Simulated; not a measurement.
# Cu2Bi2Ba2, r2SCAN: a self-consistent calculation at fixed positions

Program: an electronic-structure code (development build), plane waves with its own PAW datasets. The cell is strained, with displaced atoms. It was generated, and needn't be a real material.

## Input

Lengths are in Å, energies in eV and positions fractional. Keys for the starting density, mixing and convergence are left out.

```yaml
crystal:
  lattice:
    - [4.643173, -0.040089, 0.058111]
    - [-2.356305, 4.107031, -0.060333]
    - [0.11605, -0.072125, 9.396726]
  atoms:
    - { symbol: Cu, position: [0.314564, 0.646495, 0.744076] }
    - { symbol: Cu, position: [0.665538, 0.325996, 0.245542] }
    - { symbol: Bi, position: [0.312877, 0.653279, 0.25139] }
    - { symbol: Bi, position: [0.646149, 0.334338, 0.759955] }
    - { symbol: Ba, position: [0.98456, 0.982629, 0.001261] }
    - { symbol: Ba, position: [0.003245, 0.019236, 0.499036] }
kpoints:
  mp_grid: { grid: [5, 5, 2], shift: [0.0, 0.5, 0.0] }
magnetization:
  spin_polarized: false
scf:
  occupations: { method: fermi_dirac, width: 0.1472 }
  lower_state_search: "off"
hamiltonian:
  pseudopotentials: { kind: paw }
  xc: r2scan
basis:
  ecutwfc: 500
```

## Result

- Free energy: -50017.4482 eV per cell, -8336.2414 eV per atom (its zero depends on the PAW datasets)
- Energy extrapolated to zero smearing: -50017.4268 eV per cell
- Valence electrons: 88
- k-points at the start of the run: 26
- Spin: not polarised

Electrons near each atom are the smooth valence density's integral over a sphere (radii in Å: Cu 1.40, Bi 1.40, Ba 1.40). The spheres may overlap, only waves up to 11 Å⁻¹ are summed, and the values aren't ionic charges.

| Atom | Electrons |
|---|---|
| Cu 1 | 18.44 |
| Cu 2 | 18.44 |
| Bi 3 | 13.07 |
| Bi 4 | 13.07 |
| Ba 5 | 7.38 |
| Ba 6 | 7.36 |

Long-wave Fourier components of the smooth valence density, as the integral over the cell of the density times exp(-iG·r), in electrons:

| h k l | d, Å | Re | Im |
|---|---|---|---|
| 0 0 1 | 9.394 | 0.59 | -0.15 |
| 0 0 2 | 4.697 | -44.2 | -0.62 |
| 0 1 0 | 4.086 | -18.1 | -2.01 |
| 1 -1 0 | 4.066 | -15.8 | 0.00 |
| 1 0 0 | 4.007 | -14.5 | -1.85 |
| 1 -1 1 | 3.771 | -9.99 | 0.08 |
| 0 1 -1 | 3.768 | 10.1 | 1.36 |
| 0 1 1 | 3.727 | -10.4 | -2.11 |
| 1 0 1 | 3.704 | 11.2 | 1.60 |
| 1 -1 -1 | 3.692 | 9.92 | -4.20 |
| 1 0 -1 | 3.667 | -11.9 | 2.47 |
| 0 0 3 | 3.131 | -0.89 | 0.03 |
| 1 -1 2 | 3.119 | 31.1 | 1.10 |
| 0 1 -2 | 3.106 | 30.8 | 1.21 |

This state isn't known to be the ground state.
